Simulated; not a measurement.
# Mn2S2, BLYP +U: a self-consistent calculation at fixed positions

Program: an electronic-structure code (development build), plane waves with its own PAW datasets. The cell is a known structure type with other elements put in, then strained and with its atoms displaced. It was generated, and needn't be a real material.

## Input

Lengths are in Å, energies in eV and positions fractional. Keys for the starting density, mixing and convergence are left out.

```yaml
crystal:
  lattice:
    - [1.636719, 2.801214, -0.028254]
    - [-1.706216, 2.841338, -0.036766]
    - [0.014744, -0.06502, 5.790897]
  atoms:
    - { symbol: Mn, position: [0.06232, 0.970746, 0.968886], spin: 4.5 }
    - { symbol: Mn, position: [0.057895, 0.923617, 0.507427], spin: -4.5 }
    - { symbol: S, position: [0.325156, 0.318372, 0.241403], spin: 0.0 }
    - { symbol: S, position: [0.64048, 0.70669, 0.789959], spin: 0.0 }
kpoints:
  mp_grid: { grid: [6, 6, 3], shift: [0.0, 0.5, 0.0] }
magnetization:
  spin_polarized: true
scf:
  occupations: { method: fermi_dirac, width: 0.0188 }
hamiltonian:
  pseudopotentials: { kind: paw }
  xc: blyp
  hubbard:
    projectors: all-electron-ortho-atomic
    sites: [{ species: Mn, l: d, u_eff: 2.29 }]
basis:
  ecutwfc: 420
```

## Result

- Free energy: -9623.2406 eV per cell, -2405.8102 eV per atom (its zero depends on the PAW datasets)
- Energy extrapolated to zero smearing: -9623.2404 eV per cell
- Valence electrons: 42
- k-points at the start of the run: 54
- Spin: collinear
- Total spin moment of the cell: about 0.0 μB

Electrons near each atom are the smooth valence density's integral over a sphere (radii in Å: Mn 1.40, S 1.32). The spheres may overlap, only waves up to 11 Å⁻¹ are summed, and the values aren't ionic charges. The spin moments are the program's own, from other spheres that don't overlap.

| Atom | Electrons | Spin moment, μB |
|---|---|---|
| Mn 1 | 15.26 | 3.24 |
| Mn 2 | 14.48 | -3.70 |
| S 3 | 5.68 | 0.01 |
| S 4 | 6.14 | 0.04 |

Long-wave Fourier components of the smooth valence density, as its integral over the cell times exp(-iG·r), in electrons:

| h k l | d, Å | Re | Im |
|---|---|---|---|
| 0 0 1 | 5.790 | 1.24 | 3.05 |
| 0 1 0 | 2.906 | 17.4 | 6.76 |
| 0 0 2 | 2.895 | 14.7 | 3.91 |
| 1 0 0 | 2.845 | 16.0 | -7.75 |
| 1 1 0 | 2.820 | 16.9 | -1.02 |
| 0 1 -1 | 2.614 | 4.97 | -4.85 |
| 0 1 1 | 2.581 | -3.68 | 0.28 |
| 1 0 -1 | 2.561 | 1.73 | -1.65 |
| 1 1 -1 | 2.558 | -4.09 | -5.69 |
| 1 0 1 | 2.546 | -2.93 | 1.86 |
| 1 1 1 | 2.513 | 2.69 | -0.95 |
| 0 1 -2 | 2.067 | 15.5 | 2.76 |
| 1 1 -2 | 2.043 | 14.5 | -2.60 |
| 1 0 -2 | 2.037 | 14.3 | -7.08 |

This state isn't known to be the ground state.
